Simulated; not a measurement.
# WF2, PBE: a self-consistent calculation at fixed positions

Program: an electronic-structure code (development build), plane waves with its own PAW datasets. The cell is a slab in vacuum. It was generated, and needn't be a real material.

## Input

Lengths are in Å, energies in eV and positions fractional. Keys for the starting density, mixing and convergence are left out.

```yaml
crystal:
  lattice:
    - [3.370075, 0.0, 0.0]
    - [-0.084497, -3.286311, 0.0]
    - [0.0, 0.0, 12.917021]
  atoms:
    - { symbol: W, position: [0.86376, 0.009278, 0.025758] }
    - { symbol: F, position: [0.966687, 0.614955, 0.159799] }
    - { symbol: F, position: [0.428705, 0.558673, 0.094167] }
kpoints:
  mp_grid: { grid: [5, 6, 1], shift: [0.5, 0.5, 0.0] }
magnetization:
  spin_polarized: false
scf:
  occupations: { method: fermi_dirac }
  lower_state_search: "off"
hamiltonian:
  pseudopotentials: { kind: paw }
  xc: pbe
basis:
  ecutwfc: 420
```

## Result

- Free energy: -11993.4166 eV per cell, -3997.8055 eV per atom (its zero depends on the PAW datasets)
- Energy extrapolated to zero smearing: -11993.3682 eV per cell
- Valence electrons: 28
- k-points at the start of the run: 15
- Spin: not polarised

Electrons near each atom are the smooth valence density's integral over a sphere (radii in Å: W 1.40, F 0.96). The spheres may overlap, only waves up to 11 Å⁻¹ are summed, and the values aren't ionic charges.

| Atom | Electrons |
|---|---|
| W 1 | 11.72 |
| F 2 | 6.63 |
| F 3 | 6.65 |

Long-wave Fourier components of the smooth valence density, as its integral over the cell times exp(-iG·r), in electrons:

| h k l | d, Å | Re | Im |
|---|---|---|---|
| 0 0 1 | 12.917 | 22.6 | -11.9 |
| 0 0 2 | 6.458 | 10.8 | -15.8 |
| 0 0 3 | 4.306 | 1.33 | -11.2 |
| 1 0 0 | 3.369 | 5.66 | 4.74 |
| 0 1 0 | 3.286 | -1.76 | 5.45 |
| 1 0 1 | 3.260 | 4.38 | 1.70 |
| 1 0 -1 | 3.260 | 3.09 | 7.05 |
| 0 0 4 | 3.229 | -1.17 | -4.20 |
| 0 1 1 | 3.185 | 5.03 | 8.49 |
| 0 1 -1 | 3.185 | -3.27 | -1.88 |
| 1 0 2 | 2.987 | 0.99 | 1.92 |
| 1 0 -2 | 2.987 | -0.35 | 5.54 |
| 0 1 2 | 2.929 | 11.2 | 4.87 |
| 0 1 -2 | 2.929 | 1.60 | -7.09 |

This state isn't known to be the ground state.
